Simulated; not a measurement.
# Na2O8Ag2N4Ru, a composed functional: a self-consistent calculation at fixed positions

Program: an electronic-structure code (development build), plane waves with its own PAW datasets. The cell is a crystal's, with a point defect. It was generated, and needn't be a real material.

## Input

Lengths are in Å, energies in eV and positions fractional. Keys for the starting density, mixing and convergence are left out.

```yaml
crystal:
  lattice:
    - [-3.967872, 5.451084, 0.016456]
    - [3.943405, -0.001394, 5.530433]
    - [4.05126, 5.512631, -0.079986]
  atoms:
    - { symbol: Na, position: [0.519191, 0.005429, 0.495576] }
    - { symbol: Na, position: [0.773073, 0.481711, 0.73325] }
    - { symbol: O, position: [0.342522, 0.191727, 0.03403] }
    - { symbol: O, position: [0.388782, 0.294479, 0.530682] }
    - { symbol: O, position: [0.52388, 0.662186, 0.4177] }
    - { symbol: O, position: [0.079785, 0.824306, 0.319639] }
    - { symbol: Ag, position: [0.979882, 0.001172, 0.016722] }
    - { symbol: Ag, position: [0.24042, 0.475751, 0.28524] }
    - { symbol: O, position: [0.779652, 0.164727, 0.702987] }
    - { symbol: O, position: [0.825094, 0.300478, 0.118874] }
    - { symbol: O, position: [0.133545, 0.702532, 0.818401] }
    - { symbol: O, position: [0.691556, 0.81979, 0.78137] }
    - { symbol: "N", position: [0.258383, 0.983202, 0.265229] }
    - { symbol: "N", position: [0.495803, 0.478924, 0.531851] }
    - { symbol: "N", position: [0.812035, 0.022298, 0.765771] }
    - { symbol: "N", position: [0.023465, 0.48933, 0.044984] }
    - { symbol: Ru, position: [0.020752, 0.995927, 0.523873] }
kpoints:
  mp_grid: { grid: [3, 3, 3], shift: [0.5, 0.0, 0.0] }
magnetization:
  spin_polarized: false
scf:
  occupations: { method: fermi_dirac, width: 0.0627 }
  lower_state_search: "off"
hamiltonian:
  pseudopotentials: { kind: paw }
  xc: { exchange: pbe, correlation: lyp }
total_charge: -1
basis:
  ecutwfc: 420
```

## Result

- Free energy: -30081.4582 eV per cell, -1769.4975 eV per atom (its zero depends on the PAW datasets)
- Energy extrapolated to zero smearing: -30081.3982 eV per cell
- Valence electrons: 141
- k-points at the start of the run: 14
- Spin: not polarised

Electrons near each atom are the smooth valence density's integral over a sphere (radii in Å: Na 1.40, O 0.95, Ag 1.40, N 1.02, Ru 1.40). The spheres may overlap, only waves up to 11 Å⁻¹ are summed, and the values aren't ionic charges.

| Atom | Electrons |
|---|---|
| Na 1 | 8.30 |
| Na 2 | 8.33 |
| O 3 | 5.62 |
| O 4 | 6.05 |
| O 5 | 6.22 |
| O 6 | 6.25 |
| Ag 7 | 17.93 |
| Ag 8 | 17.95 |
| O 9 | 6.58 |
| O 10 | 5.85 |
| O 11 | 5.62 |
| O 12 | 6.02 |
| N 13 | 6.04 |
| N 14 | 6.64 |
| N 15 | 7.17 |
| N 16 | 5.33 |
| Ru 17 | 15.62 |

Long-wave Fourier components of the smooth valence density, as its integral over the cell times exp(-iG·r), in electrons:

| h k l | d, Å | Re | Im |
|---|---|---|---|
| 0 0 1 | 5.692 | -10.6 | -4.45 |
| 1 0 0 | 5.598 | 23.0 | -7.27 |
| 0 1 0 | 5.577 | 15.8 | -5.15 |
| 0 1 1 | 5.565 | -0.55 | 6.95 |
| 1 -1 0 | 5.538 | 22.3 | 7.18 |
| 1 0 1 | 5.481 | -11.8 | 5.86 |
| 1 -1 -1 | 4.008 | -12.2 | 1.11 |
| 1 -1 1 | 3.932 | 3.56 | -2.11 |
| 1 1 1 | 3.887 | 5.21 | 0.68 |
| 1 0 -1 | 3.292 | 52.2 | 5.82 |
| 0 1 -1 | 3.266 | 4.18 | -12.9 |
| 0 1 2 | 3.259 | 10.0 | -16.4 |
| 1 1 0 | 3.236 | 20.1 | 14.3 |
| 1 0 2 | 3.221 | 14.2 | -8.73 |

This state isn't known to be the ground state.
